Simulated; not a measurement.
# CBr4, a composed functional: a self-consistent calculation at fixed positions

Program: an electronic-structure code (development build), plane waves with its own PAW datasets. The system is an isolated atom, molecule or cluster in a periodic box.

## Input

Lengths are in Å, energies in eV and positions fractional. Keys for the starting density, mixing and convergence are left out.

```yaml
crystal:
  lattice:
    - [11.518683, 0.0, 0.0]
    - [0.0, 11.518683, 0.0]
    - [0.0, 0.0, 11.518683]
  atoms:
    - { symbol: C, position: [0.5, 0.5, 0.5], spin: 2.0 }
    - { symbol: Br, position: [0.589724449, 0.589724449, 0.589724449], spin: 0.0 }
    - { symbol: Br, position: [0.589724449, 0.410275551, 0.410275551], spin: 0.0 }
    - { symbol: Br, position: [0.410275551, 0.589724449, 0.410275551], spin: 0.0 }
    - { symbol: Br, position: [0.410275551, 0.410275551, 0.589724449], spin: 0.0 }
kpoints:
  mp_grid: { grid: [1, 1, 1], shift: [0.0, 0.0, 0.0] }
magnetization:
  spin_polarized: true
scf:
  occupations: { method: fermi_dirac }
hamiltonian:
  pseudopotentials: { kind: paw }
  xc: { exchange: r2scan, correlation: pbe }
basis:
  ecutwfc: 500
```

## Result

- Free energy: -11419.1397 eV per cell, -2283.8279 eV per atom (its zero depends on the PAW datasets)
- Energy extrapolated to zero smearing: -11419.1397 eV per cell
- Valence electrons: 32
- k-points at the start of the run: 1
- Spin: collinear, with every site's spin moment under 0.01 μB

Electrons near each atom are the smooth valence density's integral over a sphere (radii in Å: C 1.06, Br 1.40). The spheres may overlap, only waves up to 11 Å⁻¹ are summed, and the values aren't ionic charges.

| Atom | Electrons |
|---|---|
| C 1 | 4.52 |
| Br 2 | 6.45 |
| Br 3 | 6.45 |
| Br 4 | 6.45 |
| Br 5 | 6.45 |

Long-wave Fourier components of the smooth valence density, as its integral over the cell times exp(-iG·r), in electrons:

| h k l | d, Å | Re | Im |
|---|---|---|---|
| 0 0 1 | 11.519 | -26.1 | 0.00 |
| 0 1 0 | 11.519 | -26.1 | 0.00 |
| 1 0 0 | 11.519 | -26.1 | 0.00 |
| 0 1 1 | 8.145 | 21.3 | 0.00 |
| 0 1 -1 | 8.145 | 21.3 | 0.00 |
| 1 0 1 | 8.145 | 21.3 | 0.00 |
| 1 0 -1 | 8.145 | 21.3 | 0.00 |
| 1 1 0 | 8.145 | 21.3 | 0.00 |
| 1 -1 0 | 8.145 | 21.3 | 0.00 |
| 1 1 1 | 6.650 | -17.5 | -3.41 |
| 1 1 -1 | 6.650 | -17.5 | 3.41 |
| 1 -1 1 | 6.650 | -17.5 | 3.41 |
| 1 -1 -1 | 6.650 | -17.5 | -3.41 |
| 0 0 2 | 5.759 | 12.8 | 0.00 |

This state isn't known to be the ground state.
